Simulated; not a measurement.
# BaNiY2O4B, PBE +U: a self-consistent calculation at fixed positions

Program: an electronic-structure code (development build), plane waves with its own PAW datasets. The cell is a crystal's, with a point defect. It was generated, and needn't be a real material.

## Input

Lengths are in Å, energies in eV and positions fractional. Keys for the starting density, mixing and convergence are left out.

```yaml
crystal:
  lattice:
    - [-0.006207, 5.679726, -0.00282]
    - [3.731449, -0.00405, -0.006578]
    - [1.872518, 2.840606, -5.606477]
  atoms:
    - { symbol: Ba, position: [0.001771, 0.003714, 0.000211] }
    - { symbol: Ni, position: [0.500779, 0.496353, 0.004277] }
    - { symbol: "Y", position: [0.702472, 0.207663, 0.608282] }
    - { symbol: "Y", position: [0.299928, 0.803208, 0.403488] }
    - { symbol: O, position: [0.106243, 0.342164, 0.299926] }
    - { symbol: B, position: [0.597566, 0.346629, 0.294295] }
    - { symbol: O, position: [0.887078, 0.639419, 0.703948] }
    - { symbol: O, position: [0.407797, 0.656152, 0.707778] }
    - { symbol: O, position: [0.50332, 0.9941, 0.999994] }
kpoints:
  mp_grid: { grid: [4, 5, 3], shift: [0.5, 0.5, 0.5] }
magnetization:
  spin_polarized: true
scf:
  occupations: { method: fermi_dirac }
hamiltonian:
  pseudopotentials: { kind: paw }
  xc: pbe
  hubbard:
    projectors: all-electron-ortho-atomic
    sites: [{ species: Ni, l: d, u: 4.61, j: 0.64 }]
basis:
  ecutwfc: 420
```

## Result

- Free energy: -21916.7933 eV per cell, -2435.1993 eV per atom (its zero depends on the PAW datasets)
- Energy extrapolated to zero smearing: -21916.7716 eV per cell
- Valence electrons: 77
- k-points at the start of the run: 30
- Spin: collinear
- Total spin moment of the cell: about -0.8 μB

Electrons near each atom are the smooth valence density's integral over a sphere (radii in Å: Ba 1.40, Ni 1.38, Y 1.40, O 0.95, B 1.15). The spheres may overlap, only waves up to 11 Å⁻¹ are summed, and the values aren't ionic charges. The spin moments are the program's own, from other spheres that don't overlap.

| Atom | Electrons | Spin moment, μB |
|---|---|---|
| Ba 1 | 7.42 | -0.08 |
| Ni 2 | 18.29 | 1.14 |
| Y 3 | 9.21 | -0.04 |
| Y 4 | 9.22 | -0.09 |
| O 5 | 5.67 | -0.03 |
| B 6 | 2.79 | -0.76 |
| O 7 | 5.70 | 0.03 |
| O 8 | 5.67 | -0.07 |
| O 9 | 5.83 | -0.03 |

Eigenvalues of the Hubbard occupation matrices (spin up; spin down):

- Ni 2 3d: 0.88 0.97 0.98 0.99 0.99; 0.18 0.49 0.98 0.98 0.99

Long-wave Fourier components of the smooth valence density, as its integral over the cell times exp(-iG·r), in electrons:

| h k l | d, Å | Re | Im |
|---|---|---|---|
| 0 0 1 | 5.602 | 9.83 | 3.11 |
| 1 0 1 | 5.068 | -23.5 | -1.44 |
| 1 0 0 | 5.064 | -17.9 | -1.30 |
| 0 1 1 | 3.544 | -11.1 | -2.79 |
| 0 1 0 | 3.537 | -11.0 | 1.91 |
| 1 0 2 | 3.122 | -5.35 | 2.85 |
| 1 -1 0 | 3.122 | 2.15 | 2.69 |
| 1 0 -1 | 3.119 | -4.05 | 3.04 |
| 1 1 1 | 3.115 | 2.94 | 3.61 |
| 2 0 1 | 2.840 | 16.1 | -1.01 |
| 0 0 2 | 2.801 | 11.2 | -2.22 |
| 1 -1 -1 | 2.730 | 16.1 | 0.18 |
| 1 1 2 | 2.727 | 21.4 | -1.36 |
| 1 -1 1 | 2.724 | 21.8 | -1.67 |

This state isn't known to be the ground state.
